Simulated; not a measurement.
# Te8Ta2, a composed functional: a self-consistent calculation at fixed positions

Program: an electronic-structure code (development build), plane waves with its own PAW datasets. The cell is a known structure type with other elements put in, at an estimated volume. It was generated, and needn't be a real material.

## Input

Lengths are in Å, energies in eV and positions fractional. Keys for the starting density, mixing and convergence are left out.

```yaml
crystal:
  lattice:
    - [0.0, 7.347354, 0.0]
    - [6.451573, -3.673677, 0.0]
    - [-0.595412, 3.673677, -6.612206]
  atoms:
    - { symbol: Te, position: [0.1871, 0.2105, 0.8363] }
    - { symbol: Te, position: [0.8129, 0.7895, 0.1637] }
    - { symbol: Te, position: [0.2871, 0.7597, 0.1855] }
    - { symbol: Te, position: [0.7129, 0.2403, 0.8145] }
    - { symbol: Te, position: [0.2792, 0.7443, 0.6983] }
    - { symbol: Te, position: [0.2332, 0.2557, 0.3017] }
    - { symbol: Te, position: [0.7208, 0.2557, 0.3017] }
    - { symbol: Te, position: [0.7668, 0.7443, 0.6983] }
    - { symbol: Ta, position: [0.27974, 0.0, 0.0] }
    - { symbol: Ta, position: [0.72026, 0.0, 0.0] }
kpoints:
  mp_grid: { grid: [3, 3, 3], shift: [0.0, 0.5, 0.0] }
magnetization:
  spin_polarized: false
scf:
  occupations: { method: cold, width: 0.2295 }
  lower_state_search: "off"
hamiltonian:
  pseudopotentials: { kind: paw }
  xc: { exchange: rpw86, correlation: none }
basis:
  ecutwfc: 420
```

## Result

- Free energy: -75403.4628 eV per cell, -7540.3463 eV per atom (its zero depends on the PAW datasets)
- Energy extrapolated to zero smearing: -75403.4522 eV per cell
- Valence electrons: 154
- k-points at the start of the run: 10
- Spin: not polarised

Electrons near each atom are the smooth valence density's integral over a sphere (radii in Å: Te 1.40, Ta 1.40). The spheres may overlap, only waves up to 11 Å⁻¹ are summed, and the values aren't ionic charges.

| Atom | Electrons |
|---|---|
| Te 1 | 14.14 |
| Te 2 | 14.14 |
| Te 3 | 14.23 |
| Te 4 | 14.23 |
| Te 5 | 14.16 |
| Te 6 | 14.16 |
| Te 7 | 14.16 |
| Te 8 | 14.16 |
| Ta 9 | 11.61 |
| Ta 10 | 11.61 |

Long-wave Fourier components of the smooth valence density, as its integral over the cell times exp(-iG·r), in electrons:

| h k l | d, Å | Re | Im |
|---|---|---|---|
| 0 0 1 | 6.612 | 29.7 | 0.00 |
| 0 1 0 | 6.426 | 28.4 | 0.00 |
| 1 0 0 | 5.848 | -1.86 | 0.00 |
| 1 -1 1 | 5.848 | -1.86 | 0.00 |
| 1 0 1 | 5.648 | -3.41 | 0.00 |
| 1 -1 0 | 5.648 | -3.41 | 0.00 |
| 0 1 -1 | 4.830 | 27.6 | 0.00 |
| 0 1 1 | 4.415 | 19.1 | 0.00 |
| 1 -1 2 | 3.704 | 2.37 | 0.00 |
| 1 0 -1 | 3.704 | 2.37 | 0.00 |
| 2 -1 1 | 3.674 | -14.9 | 0.00 |
| 1 1 0 | 3.638 | 0.26 | 0.00 |
| 1 -2 1 | 3.638 | 0.26 | 0.00 |
| 1 0 2 | 3.553 | 0.50 | 0.00 |

This state isn't known to be the ground state.
